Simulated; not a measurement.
# KF2Gd, revPBE0: a self-consistent calculation at fixed positions

Program: an electronic-structure code (development build), plane waves with its own PAW datasets. The cell is a known structure type with other elements put in, then strained and with its atoms displaced. It was generated, and needn't be a real material.

## Input

Lengths are in Å, energies in eV and positions fractional. Keys for the starting density, mixing and convergence are left out.

```yaml
crystal:
  lattice:
    - [3.518712, 0.005002, -0.020644]
    - [-1.755024, 2.993039, 0.007018]
    - [-0.040163, -2.003912, 6.324723]
  atoms:
    - { symbol: K, position: [0.019056, 0.040445, 0.005419] }
    - { symbol: F, position: [0.214931, 0.449084, 0.720765] }
    - { symbol: F, position: [0.779032, 0.530487, 0.275255] }
    - { symbol: Gd, position: [0.47936, 0.979321, 0.491979], spin: 7.0 }
kpoints:
  mp_grid: { grid: [4, 4, 2], shift: [0, 0, 0] }
magnetization:
  spin_polarized: true
scf:
  occupations: { method: fermi_dirac }
hamiltonian:
  pseudopotentials: { kind: paw }
  xc: revpbe0
basis:
  ecutwfc: 420
```

## Result

The hybrid ran on the mesh above. Its free energy and density were then corrected to a 6×6×3 mesh, by adding the change that a revPBE run showed between the two meshes.

- Free energy: -12501.8564 eV per cell, -3125.4641 eV per atom (its zero depends on the PAW datasets)
- Valence electrons: 41
- k-points at the start of the run: 20
- Spin: collinear
- Total spin moment of the cell: about 8.5 μB

Electrons near each atom are the smooth valence density's integral over a sphere (radii in Å: K 1.40, F 0.96, Gd 1.40). The spheres may overlap, only waves up to 11 Å⁻¹ are summed, and the values aren't ionic charges. The spin moments are the program's own, from other spheres that don't overlap.

| Atom | Electrons | Spin moment, μB |
|---|---|---|
| K 1 | 7.92 | 0.04 |
| F 2 | 6.76 | 0.07 |
| F 3 | 6.78 | 0.06 |
| Gd 4 | 15.87 | 7.28 |

Long-wave Fourier components of the smooth valence density, as its integral over the cell times exp(-iG·r), in electrons:

| h k l | d, Å | Re | Im |
|---|---|---|---|
| 0 0 1 | 6.322 | -10.2 | -1.06 |
| 0 0 2 | 3.161 | 5.53 | 0.48 |
| 1 -1 0 | 2.997 | -4.75 | 0.67 |
| 1 0 0 | 2.994 | -3.08 | -1.93 |
| 0 1 -1 | 2.960 | -6.25 | -1.94 |
| 1 0 -1 | 2.902 | 4.21 | 0.31 |
| 1 -1 1 | 2.879 | 4.17 | 1.35 |
| 0 1 0 | 2.855 | 4.15 | -0.59 |
| 1 -1 -1 | 2.564 | 22.9 | -0.30 |
| 1 0 1 | 2.545 | 22.2 | 1.23 |
| 0 1 -2 | 2.535 | 22.9 | -0.15 |
| 1 0 -2 | 2.384 | -3.18 | -0.45 |
| 1 -1 2 | 2.357 | -1.69 | -0.61 |
| 0 1 1 | 2.348 | -0.50 | -2.25 |

This state isn't known to be the ground state.
